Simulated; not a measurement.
# Ce2H2Sb2Mn2, PBE +U: a self-consistent calculation at fixed positions

Program: an electronic-structure code (development build), plane waves with its own PAW datasets. The cell is a known structure type with other elements put in, at an estimated volume. It was generated, and needn't be a real material.

## Input

Lengths are in Å, energies in eV and positions fractional. Keys for the starting density, mixing and convergence are left out.

```yaml
crystal:
  lattice:
    - [4.26906036, 0.0, 0.0]
    - [0.0, 4.26906036, 0.0]
    - [0.0, 0.0, 8.17355977]
  atoms:
    - { symbol: Ce, position: [0.25, 0.25, 0.6709], spin: 1.0 }
    - { symbol: Ce, position: [0.75, 0.75, 0.3291], spin: -1.0 }
    - { symbol: H, position: [0.25, 0.75, 0.5] }
    - { symbol: H, position: [0.75, 0.25, 0.5] }
    - { symbol: Sb, position: [0.25, 0.25, 0.1643] }
    - { symbol: Sb, position: [0.75, 0.75, 0.8357] }
    - { symbol: Mn, position: [0.75, 0.25, 0.0], spin: 4.5 }
    - { symbol: Mn, position: [0.25, 0.75, 0.0], spin: -4.5 }
kpoints:
  mp_grid: { grid: [4, 4, 3], shift: [0.0, 0.0, 0.5] }
magnetization:
  spin_polarized: true
scf:
  occupations: { method: cold, width: 0.012 }
hamiltonian:
  pseudopotentials: { kind: paw }
  xc: pbe
  hubbard:
    projectors: all-electron-ortho-atomic
    sites:
      - { species: Ce, l: f, u_eff: 5.2 }
      - { species: Mn, l: d, u_eff: 2.7 }
basis:
  ecutwfc: 420
```

## Result

- Free energy: -33948.3288 eV per cell, -4243.5411 eV per atom (its zero depends on the PAW datasets)
- Energy extrapolated to zero smearing: -33948.3289 eV per cell
- Valence electrons: 86
- k-points at the start of the run: 18
- Spin: collinear
- Total spin moment of the cell: about 0.0 μB

Electrons near each atom are the smooth valence density's integral over a sphere (radii in Å: Ce 1.40, H 0.66, Sb 1.40, Mn 1.40). The spheres may overlap, only waves up to 11 Å⁻¹ are summed, and the values aren't ionic charges. The spin moments are the program's own, from other spheres that don't overlap.

| Atom | Electrons | Spin moment, μB |
|---|---|---|
| Ce 1 | 9.26 | 0.97 |
| Ce 2 | 9.26 | -0.97 |
| H 3 | 0.63 | 0.00 |
| H 4 | 0.63 | 0.00 |
| Sb 5 | 13.53 | 0.01 |
| Sb 6 | 13.53 | -0.01 |
| Mn 7 | 14.66 | 3.36 |
| Mn 8 | 14.66 | -3.36 |

Long-wave Fourier components of the smooth valence density, as its integral over the cell times exp(-iG·r), in electrons:

| h k l | d, Å | Re | Im |
|---|---|---|---|
| 0 0 1 | 8.174 | 30.7 | 0.00 |
| 0 0 2 | 4.087 | 7.91 | 0.00 |
| 0 1 1 | 3.784 | -7.06 | 0.00 |
| 0 1 -1 | 3.784 | 7.06 | 0.00 |
| 1 0 1 | 3.784 | -7.03 | 0.00 |
| 1 0 -1 | 3.784 | 7.03 | 0.00 |
| 1 1 0 | 3.019 | -4.67 | 0.00 |
| 1 -1 0 | 3.019 | 4.67 | 0.00 |
| 0 1 2 | 2.952 | -22.9 | 0.00 |
| 0 1 -2 | 2.952 | 22.9 | 0.00 |
| 1 0 2 | 2.952 | -22.8 | 0.00 |
| 1 0 -2 | 2.952 | 22.8 | 0.00 |
| 1 1 1 | 2.832 | 13.9 | 0.00 |
| 1 1 -1 | 2.832 | 13.9 | 0.00 |

This state isn't known to be the ground state. An open f shell has many self-consistent states, and a run often ends in a higher one.
